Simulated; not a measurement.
# Li4Si2Ba2, a composed functional: a self-consistent calculation at fixed positions

Program: an electronic-structure code (development build), plane waves with its own PAW datasets. The cell matches entry 7221325 of the Crystallography Open Database, at 0.977 times its volume per atom.

## Input

Lengths are in Å, energies in eV and positions fractional. Keys for the starting density, mixing and convergence are left out.

```yaml
crystal:
  lattice:
    - [4.703141, 0.0, 0.0]
    - [0.0, 6.697512, 0.0]
    - [0.0, 0.0, 6.2014]
  atoms:
    - { symbol: Li, position: [0.0, 0.25, 0.598] }
    - { symbol: Li, position: [0.0, 0.75, 0.598] }
    - { symbol: Li, position: [0.5, 0.25, 0.402] }
    - { symbol: Li, position: [0.5, 0.75, 0.402] }
    - { symbol: Si, position: [0.0, 0.5, 0.302] }
    - { symbol: Si, position: [0.5, 0.0, 0.698] }
    - { symbol: Ba, position: [0.0, 0.0, 0.098] }
    - { symbol: Ba, position: [0.5, 0.5, 0.902] }
kpoints:
  mp_grid: { grid: [4, 3, 3], shift: [0.0, 0.5, 0.0] }
magnetization:
  spin_polarized: false
scf:
  occupations: { method: fermi_dirac, width: 0.0195 }
  lower_state_search: "off"
hamiltonian:
  pseudopotentials: { kind: paw }
  xc: { exchange: rpbe, correlation: pbe }
basis:
  ecutwfc: 420
```

## Result

- Free energy: -14019.5865 eV per cell, -1752.4483 eV per atom (its zero depends on the PAW datasets)
- Energy extrapolated to zero smearing: -14019.5847 eV per cell
- Valence electrons: 40
- k-points at the start of the run: 12
- Spin: not polarised

Electrons near each atom are the smooth valence density's integral over a sphere (radii in Å: Li 1.40, Si 1.40, Ba 1.40). The spheres may overlap, only waves up to 11 Å⁻¹ are summed, and the values aren't ionic charges.

| Atom | Electrons |
|---|---|
| Li 1 | 2.71 |
| Li 2 | 2.71 |
| Li 3 | 2.71 |
| Li 4 | 2.71 |
| Si 5 | 3.10 |
| Si 6 | 3.10 |
| Ba 7 | 7.38 |
| Ba 8 | 7.38 |

Long-wave Fourier components of the smooth valence density, as the integral over the cell of the density times exp(-iG·r), in electrons:

| h k l | d, Å | Re | Im |
|---|---|---|---|
| 0 0 1 | 6.201 | 1.63 | 0.00 |
| 0 1 1 | 4.550 | 0.00 | -1.99 |
| 0 1 -1 | 4.550 | 0.00 | 1.99 |
| 1 1 0 | 3.849 | 5.98 | 0.00 |
| 1 -1 0 | 3.849 | 5.98 | 0.00 |
| 1 0 1 | 3.747 | 0.00 | -4.44 |
| 1 0 -1 | 3.747 | 0.00 | 4.44 |
| 0 2 0 | 3.349 | 3.36 | 0.00 |
| 1 1 1 | 3.270 | 7.35 | 0.00 |
| 1 1 -1 | 3.270 | 7.35 | 0.00 |
| 1 -1 1 | 3.270 | 7.35 | 0.00 |
| 1 -1 -1 | 3.270 | 7.35 | 0.00 |
| 0 0 2 | 3.101 | 3.16 | 0.00 |
| 0 2 1 | 2.947 | 10.8 | 0.00 |

This state isn't known to be the ground state.
